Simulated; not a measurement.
# Mo4Fe8, a composed functional: a self-consistent calculation at fixed positions

Program: an electronic-structure code (development build), plane waves with its own PAW datasets. The cell is a crystal's, with a point defect. It was generated, and needn't be a real material.

## Input

Lengths are in Å, energies in eV and positions fractional. Keys for the starting density, mixing and convergence are left out.

```yaml
crystal:
  lattice:
    - [4.95016, -0.005902, 0.038343]
    - [-2.480191, 3.981661, 0.073827]
    - [0.063721, 0.178459, 7.689823]
  atoms:
    - { symbol: Mo, position: [0.320017, 0.661422, 0.573361] }
    - { symbol: Mo, position: [0.664904, 0.339813, 0.075196] }
    - { symbol: Mo, position: [0.329331, 0.646778, 0.950467] }
    - { symbol: Fe, position: [0.632973, 0.308049, 0.429359] }
    - { symbol: Mo, position: [0.982732, 0.985397, 0.496123] }
    - { symbol: Fe, position: [0.011266, 0.0253, 0.005502] }
    - { symbol: Fe, position: [0.181163, 0.348617, 0.254604] }
    - { symbol: Fe, position: [0.833207, 0.17692, 0.753701] }
    - { symbol: Fe, position: [0.674727, 0.833072, 0.245037] }
    - { symbol: Fe, position: [0.831335, 0.656274, 0.752555] }
    - { symbol: Fe, position: [0.178025, 0.834857, 0.244949] }
    - { symbol: Fe, position: [0.349958, 0.185397, 0.740669] }
kpoints:
  mp_grid: { grid: [4, 5, 3], shift: [0.0, 0.0, 0.5] }
magnetization:
  spin_polarized: false
scf:
  occupations: { method: fermi_dirac }
  lower_state_search: "off"
hamiltonian:
  pseudopotentials: { kind: paw }
  xc:
    exchange: { pbe: { weight: 1.0, kappa: 0.823, mu: 0.2293 } }
    correlation: { pbe: { weight: 1.0, beta: 0.0712 } }
basis:
  ecutwfc: 420
```

## Result

- Free energy: -55710.8021 eV per cell, -4642.5668 eV per atom (its zero depends on the PAW datasets)
- Energy extrapolated to zero smearing: -55710.4650 eV per cell
- Valence electrons: 184
- k-points at the start of the run: 31
- Spin: not polarised

Electrons near each atom are the smooth valence density's integral over a sphere (radii in Å: Mo 1.40, Fe 1.40). The spheres may overlap, only waves up to 11 Å⁻¹ are summed, and the values aren't ionic charges.

| Atom | Electrons |
|---|---|
| Mo 1 | 12.66 |
| Mo 2 | 12.63 |
| Mo 3 | 12.65 |
| Fe 4 | 15.71 |
| Mo 5 | 13.22 |
| Fe 6 | 16.33 |
| Fe 7 | 16.53 |
| Fe 8 | 16.30 |
| Fe 9 | 16.42 |
| Fe 10 | 16.41 |
| Fe 11 | 16.35 |
| Fe 12 | 16.28 |

Long-wave Fourier components of the smooth valence density, as its integral over the cell times exp(-iG·r), in electrons:

| h k l | d, Å | Re | Im |
|---|---|---|---|
| 0 0 1 | 7.683 | 1.00 | -3.59 |
| 1 -1 0 | 4.208 | 15.1 | -2.43 |
| 1 0 0 | 4.196 | 10.8 | 0.85 |
| 0 1 0 | 3.975 | 11.0 | -6.49 |
| 0 0 2 | 3.841 | -27.6 | -1.61 |
| 1 0 1 | 3.744 | -2.85 | -0.10 |
| 1 -1 -1 | 3.708 | -3.07 | 5.98 |
| 1 -1 1 | 3.674 | 13.2 | 4.62 |
| 1 0 -1 | 3.625 | 16.3 | -4.26 |
| 0 1 1 | 3.600 | 12.0 | 0.32 |
| 0 1 -1 | 3.466 | -6.97 | 4.64 |
| 1 0 2 | 2.889 | -6.42 | -1.80 |
| 1 -1 -2 | 2.853 | -3.21 | 1.28 |
| 0 1 2 | 2.829 | 4.88 | -3.51 |

This state isn't known to be the ground state.
